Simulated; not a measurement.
# Bi4Zn2Si8, PBE: a self-consistent calculation at fixed positions

Program: an electronic-structure code (development build), plane waves with its own PAW datasets. The cell is disordered. It was generated, and needn't be a real material.

## Input

Lengths are in Å, energies in eV and positions fractional. Keys for the starting density, mixing and convergence are left out.

```yaml
crystal:
  lattice:
    - [6.49379, 0.62966, -1.275777]
    - [0.704878, 8.313961, 0.358484]
    - [-0.116651, -0.059629, 7.05036]
  atoms:
    - { symbol: Bi, position: [0.818349, 0.949299, 0.261267] }
    - { symbol: Bi, position: [0.129877, 0.591036, 0.25762] }
    - { symbol: Bi, position: [0.00096, 0.341211, 0.903264] }
    - { symbol: Bi, position: [0.551375, 0.659317, 0.097329] }
    - { symbol: Zn, position: [0.564088, 0.284473, 0.044106] }
    - { symbol: Zn, position: [0.665602, 0.009514, 0.799729] }
    - { symbol: Si, position: [0.657376, 0.413176, 0.467596] }
    - { symbol: Si, position: [0.045547, 0.03846, 0.66411] }
    - { symbol: Si, position: [0.324427, 0.020738, 0.036456] }
    - { symbol: Si, position: [0.32056, 0.38742, 0.650801] }
    - { symbol: Si, position: [0.739553, 0.670479, 0.708924] }
    - { symbol: Si, position: [0.298048, 0.728795, 0.67072] }
    - { symbol: Si, position: [0.011261, 0.257551, 0.337285] }
    - { symbol: Si, position: [0.447661, 0.14251, 0.408026] }
kpoints:
  mp_grid: { grid: [3, 3, 3], shift: [0.0, 0.0, 0.5] }
magnetization:
  spin_polarized: false
scf:
  occupations: { method: fermi_dirac }
  lower_state_search: "off"
hamiltonian:
  pseudopotentials: { kind: paw }
  xc: pbe
basis:
  ecutwfc: 420
```

## Result

- Free energy: -61301.3338 eV per cell, -4378.6667 eV per atom (its zero depends on the PAW datasets)
- Energy extrapolated to zero smearing: -61301.1982 eV per cell
- Valence electrons: 116
- k-points at the start of the run: 14
- Spin: not polarised

Electrons near each atom are the smooth valence density's integral over a sphere (radii in Å: Bi 1.40, Zn 1.40, Si 1.40). The spheres may overlap, only waves up to 11 Å⁻¹ are summed, and the values aren't ionic charges.

| Atom | Electrons |
|---|---|
| Bi 1 | 12.73 |
| Bi 2 | 12.71 |
| Bi 3 | 12.71 |
| Bi 4 | 12.73 |
| Zn 5 | 10.95 |
| Zn 6 | 10.91 |
| Si 7 | 2.85 |
| Si 8 | 2.83 |
| Si 9 | 2.82 |
| Si 10 | 2.85 |
| Si 11 | 2.76 |
| Si 12 | 2.79 |
| Si 13 | 2.90 |
| Si 14 | 2.86 |

Long-wave Fourier components of the smooth valence density, as its integral over the cell times exp(-iG·r), in electrons:

| h k l | d, Å | Re | Im |
|---|---|---|---|
| 0 1 0 | 8.211 | -3.26 | -4.98 |
| 0 0 1 | 6.879 | 23.8 | -13.2 |
| 1 0 0 | 6.396 | -3.24 | 15.1 |
| 1 1 0 | 5.552 | -2.82 | 14.8 |
| 0 1 1 | 5.467 | 7.04 | 0.40 |
| 1 0 -1 | 5.293 | -8.70 | 10.2 |
| 0 1 -1 | 5.098 | -18.8 | -14.4 |
| 1 -1 0 | 4.657 | -5.04 | 22.1 |
| 1 1 -1 | 4.653 | -14.8 | -0.28 |
| 1 -1 -1 | 4.270 | -1.16 | 10.9 |
| 1 0 1 | 4.246 | -11.7 | 5.59 |
| 0 2 0 | 4.106 | 4.33 | -1.93 |
| 1 1 1 | 4.050 | 11.4 | -14.3 |
| 1 2 0 | 3.777 | -0.99 | 17.4 |

This state isn't known to be the ground state.
